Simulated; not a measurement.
# Y4Ni3, PBE: a self-consistent calculation at fixed positions

Program: an electronic-structure code (development build), plane waves with its own PAW datasets. The cell is a crystal's, with a point defect. It was generated, and needn't be a real material.

## Input

Lengths are in Å, energies in eV and positions fractional. Keys for the starting density, mixing and convergence are left out.

```yaml
crystal:
  lattice:
    - [7.201193, -0.069608, -0.052621]
    - [-0.040115, 4.048607, -0.042694]
    - [-0.040554, -0.057094, 5.543781]
  atoms:
    - { symbol: "Y", position: [0.161663, 0.259263, 0.132928] }
    - { symbol: "Y", position: [0.318166, 0.767574, 0.615149] }
    - { symbol: "Y", position: [0.679014, 0.272207, 0.383422] }
    - { symbol: "Y", position: [0.806273, 0.72853, 0.872958] }
    - { symbol: Ni, position: [0.462645, 0.784103, 0.116708] }
    - { symbol: Ni, position: [0.531406, 0.257351, 0.880187] }
    - { symbol: Ni, position: [0.972898, 0.722503, 0.373371] }
kpoints:
  mp_grid: { grid: [3, 5, 3], shift: [0.5, 0.0, 0.5] }
magnetization:
  spin_polarized: false
scf:
  occupations: { method: fermi_dirac }
  lower_state_search: "off"
hamiltonian:
  pseudopotentials: { kind: paw }
  xc: pbe
basis:
  ecutwfc: 420
```

## Result

- Free energy: -32916.0501 eV per cell, -4702.2929 eV per atom (its zero depends on the PAW datasets)
- Energy extrapolated to zero smearing: -32915.9504 eV per cell
- Valence electrons: 98
- k-points at the start of the run: 23
- Spin: not polarised

Electrons near each atom are the smooth valence density's integral over a sphere (radii in Å: Y 1.40, Ni 1.38). The spheres may overlap, only waves up to 11 Å⁻¹ are summed, and the values aren't ionic charges.

| Atom | Electrons |
|---|---|
| Y 1 | 8.88 |
| Y 2 | 8.86 |
| Y 3 | 8.88 |
| Y 4 | 8.88 |
| Ni 5 | 17.64 |
| Ni 6 | 17.68 |
| Ni 7 | 17.55 |

Long-wave Fourier components of the smooth valence density, as its integral over the cell times exp(-iG·r), in electrons:

| h k l | d, Å | Re | Im |
|---|---|---|---|
| 1 0 0 | 7.200 | -16.3 | 3.05 |
| 0 0 1 | 5.542 | 11.7 | -11.9 |
| 1 0 -1 | 4.424 | -20.9 | 10.8 |
| 1 0 1 | 4.360 | -27.7 | -13.9 |
| 0 1 0 | 4.047 | -1.65 | 14.8 |
| 2 0 0 | 3.600 | 25.0 | 4.19 |
| 1 -1 0 | 3.558 | -9.19 | -16.8 |
| 1 1 0 | 3.499 | -1.37 | 10.4 |
| 0 1 -1 | 3.302 | -10.2 | -9.64 |
| 0 1 1 | 3.236 | 16.0 | -9.70 |
| 2 0 -1 | 3.040 | 10.1 | 6.80 |
| 1 -1 1 | 3.010 | 15.8 | 12.4 |
| 2 0 1 | 2.998 | 9.52 | -13.0 |
| 1 1 -1 | 2.993 | 0.94 | -14.2 |

This state isn't known to be the ground state.
